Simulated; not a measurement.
# Ag2I2, PBEsol: a self-consistent calculation at fixed positions

Program: an electronic-structure code (development build), plane waves with its own PAW datasets. The cell is a known structure type with other elements put in, at an estimated volume. It was generated, and needn't be a real material.

## Input

Lengths are in Å, energies in eV and positions fractional. Keys for the starting density, mixing and convergence are left out.

```yaml
crystal:
  lattice:
    - [0.0, 4.774049, 0.0]
    - [4.774049, 0.0, 0.0]
    - [2.387024, 2.387024, -5.629081]
  atoms:
    - { symbol: Ag, position: [0.116, 0.116, 0.768] }
    - { symbol: Ag, position: [0.884, 0.884, 0.232] }
    - { symbol: I, position: [0.347, 0.347, 0.306] }
    - { symbol: I, position: [0.653, 0.653, 0.694] }
kpoints:
  mp_grid: { grid: [4, 4, 3], shift: [0.0, 0.0, 0.5] }
magnetization:
  spin_polarized: false
scf:
  occupations: { method: gaussian, width: 0.1325 }
  lower_state_search: "off"
hamiltonian:
  pseudopotentials: { kind: paw }
  xc: pbesol
basis:
  ecutwfc: 420
```

## Result

- Free energy: -29907.9412 eV per cell, -7476.9853 eV per atom (its zero depends on the PAW datasets)
- Energy extrapolated to zero smearing: -29907.9358 eV per cell
- Valence electrons: 72
- k-points at the start of the run: 17
- Spin: not polarised

Electrons near each atom are the smooth valence density's integral over a sphere (radii in Å: Ag 1.40, I 1.40). The spheres may overlap, only waves up to 11 Å⁻¹ are summed, and the values aren't ionic charges.

| Atom | Electrons |
|---|---|
| Ag 1 | 17.95 |
| Ag 2 | 17.95 |
| I 3 | 15.06 |
| I 4 | 15.06 |

Long-wave Fourier components of the smooth valence density, as its integral over the cell times exp(-iG·r), in electrons:

| h k l | d, Å | Re | Im |
|---|---|---|---|
| 0 0 1 | 5.629 | -6.19 | 0.00 |
| 0 1 1 | 4.395 | 8.12 | 0.00 |
| 1 0 1 | 4.395 | 8.12 | 0.00 |
| 0 1 0 | 4.395 | 8.12 | 0.00 |
| 1 0 0 | 4.395 | 8.12 | 0.00 |
| 1 1 1 | 3.376 | 49.4 | 0.00 |
| 1 -1 0 | 3.376 | 49.4 | 0.00 |
| 0 1 2 | 2.950 | 4.81 | 0.00 |
| 0 1 -1 | 2.950 | 4.81 | 0.00 |
| 1 0 2 | 2.950 | 4.81 | 0.00 |
| 1 0 -1 | 2.950 | 4.81 | 0.00 |
| 1 1 0 | 2.895 | -4.00 | 0.00 |
| 1 1 2 | 2.895 | -4.00 | 0.00 |
| 1 -1 1 | 2.895 | -4.00 | 0.00 |

This state isn't known to be the ground state.
